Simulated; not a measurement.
# O3SrHfKHgF3, r2SCAN: a self-consistent calculation at fixed positions

Program: an electronic-structure code (development build), plane waves with its own PAW datasets. The cell is a stack of two films. It was generated, and needn't be a real material.

## Input

Lengths are in Å, energies in eV and positions fractional. Keys for the starting density, mixing and convergence are left out.

```yaml
crystal:
  lattice:
    - [4.302152, 0.035093, 0.024935]
    - [0.035093, 4.247687, -0.025286]
    - [0.054392, -0.055158, 9.414469]
  atoms:
    - { symbol: O, position: [0.905925, 0.561589, 0.107802] }
    - { symbol: O, position: [0.401149, 0.060799, 0.10316] }
    - { symbol: O, position: [0.393979, 0.561245, 0.310211] }
    - { symbol: Sr, position: [0.89941, 0.065704, 0.310396] }
    - { symbol: Hf, position: [0.39968, 0.556082, 0.106022] }
    - { symbol: K, position: [0.225924, 0.382473, 0.816913] }
    - { symbol: Hg, position: [0.722758, 0.877741, 0.570389] }
    - { symbol: F, position: [0.724398, 0.881735, 0.816128] }
    - { symbol: F, position: [0.214716, 0.879715, 0.564794] }
    - { symbol: F, position: [0.7184, 0.389839, 0.566907] }
kpoints:
  mp_grid: { grid: [4, 4, 2], shift: [0.0, 0.5, 0.5] }
magnetization:
  spin_polarized: false
scf:
  occupations: { method: fermi_dirac }
  lower_state_search: "off"
hamiltonian:
  pseudopotentials: { kind: paw }
  xc: r2scan
basis:
  ecutwfc: 500
```

## Result

- Free energy: -38800.9731 eV per cell, -3880.0973 eV per atom (its zero depends on the PAW datasets)
- Energy extrapolated to zero smearing: -38800.9585 eV per cell
- Valence electrons: 104
- k-points at the start of the run: 16
- Spin: not polarised

Electrons near each atom are the smooth valence density's integral over a sphere (radii in Å: O 0.95, Sr 1.40, Hf 1.40, K 1.40, Hg 1.40, F 0.96). The spheres may overlap, only waves up to 11 Å⁻¹ are summed, and the values aren't ionic charges.

| Atom | Electrons |
|---|---|
| O 1 | 5.69 |
| O 2 | 5.70 |
| O 3 | 5.68 |
| Sr 4 | 7.98 |
| Hf 5 | 24.32 |
| K 6 | 7.81 |
| Hg 7 | 18.66 |
| F 8 | 6.67 |
| F 9 | 6.73 |
| F 10 | 6.74 |

Long-wave Fourier components of the smooth valence density, as its integral over the cell times exp(-iG·r), in electrons:

| h k l | d, Å | Re | Im |
|---|---|---|---|
| 0 0 1 | 9.414 | -0.20 | -8.94 |
| 0 0 2 | 4.707 | 8.80 | -35.1 |
| 1 0 0 | 4.301 | -18.2 | 3.38 |
| 0 1 0 | 4.247 | -7.63 | 17.6 |
| 1 0 1 | 3.930 | -24.2 | -14.6 |
| 1 0 -1 | 3.895 | 2.75 | -30.6 |
| 0 1 -1 | 3.889 | -23.4 | -19.6 |
| 0 1 1 | 3.854 | -24.6 | 11.5 |
| 1 0 2 | 3.194 | -5.59 | 20.9 |
| 0 1 -2 | 3.172 | -11.1 | -2.53 |
| 1 0 -2 | 3.157 | -4.23 | -10.5 |
| 0 0 3 | 3.138 | -19.8 | -1.15 |
| 0 1 2 | 3.135 | 14.8 | 16.8 |
| 1 1 0 | 3.047 | 7.14 | 12.7 |

This state isn't known to be the ground state.
